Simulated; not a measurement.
# Cr2Sb2, PBE +U: a self-consistent calculation at fixed positions

Program: an electronic-structure code (development build), plane waves with its own PAW datasets. The cell is a known structure type with other elements put in, at an estimated volume. It was generated, and needn't be a real material.

## Input

Lengths are in Å, energies in eV and positions fractional. Keys for the starting density, mixing and convergence are left out.

```yaml
crystal:
  lattice:
    - [5.51511902, 2.75755951, 2.75755951]
    - [2.75755951, 5.51511902, 2.75755951]
    - [2.75755951, 2.75755951, 5.51511902]
  atoms:
    - { symbol: Cr, position: [0.0, 0.0, 0.0], spin: 3.0 }
    - { symbol: Cr, position: [0.5, 0.5, 0.5], spin: -3.0 }
    - { symbol: Sb, position: [0.25, 0.25, 0.25] }
    - { symbol: Sb, position: [0.75, 0.75, 0.75] }
kpoints:
  mp_grid: { grid: [5, 5, 5], shift: [0.0, 0.0, 0.0] }
magnetization:
  spin_polarized: true
scf:
  occupations: { method: fermi_dirac, width: 0.0904 }
hamiltonian:
  pseudopotentials: { kind: paw }
  xc: pbe
  hubbard:
    projectors: all-electron-ortho-atomic
    sites: [{ species: Cr, l: d, u_eff: 6.37 }]
basis:
  ecutwfc: 420
```

## Result

- Free energy: -19718.0225 eV per cell, -4929.5056 eV per atom (its zero depends on the PAW datasets)
- Energy extrapolated to zero smearing: -19717.9993 eV per cell
- Valence electrons: 58
- k-points at the start of the run: 19
- Spin: collinear
- Total spin moment of the cell: about 0.0 μB

Electrons near each atom are the smooth valence density's integral over a sphere (radii in Å: Cr 1.40, Sb 1.40). The spheres may overlap, only waves up to 11 Å⁻¹ are summed, and the values aren't ionic charges. The spin moments are the program's own, from other spheres that don't overlap.

| Atom | Electrons | Spin moment, μB |
|---|---|---|
| Cr 1 | 13.21 | 4.05 |
| Cr 2 | 13.21 | -4.05 |
| Sb 3 | 13.26 | 0.00 |
| Sb 4 | 13.26 | 0.00 |

Long-wave Fourier components of the smooth valence density, as the integral over the cell of the density times exp(-iG·r), in electrons:

| h k l | d, Å | Re | Im |
|---|---|---|---|
| 0 1 1 | 3.184 | 0.92 | 0.00 |
| 1 0 1 | 3.184 | 0.92 | 0.00 |
| 1 1 0 | 3.184 | 0.92 | 0.00 |
| 2 2 2 | 3.184 | 0.93 | 0.00 |
| 1 2 1 | 2.758 | 34.2 | 0.00 |
| 2 1 1 | 2.758 | 34.2 | 0.00 |
| 1 1 2 | 2.758 | 34.2 | 0.00 |
| 1 -1 0 | 1.950 | 24.4 | 0.00 |
| 2 3 3 | 1.950 | 24.4 | 0.00 |
| 3 2 3 | 1.950 | 24.4 | 0.00 |
| 0 1 -1 | 1.950 | 24.4 | 0.00 |
| 1 0 -1 | 1.950 | 24.4 | 0.00 |
| 3 3 2 | 1.950 | 24.4 | 0.00 |
| 1 3 2 | 1.663 | 1.57 | 0.00 |

This state isn't known to be the ground state.
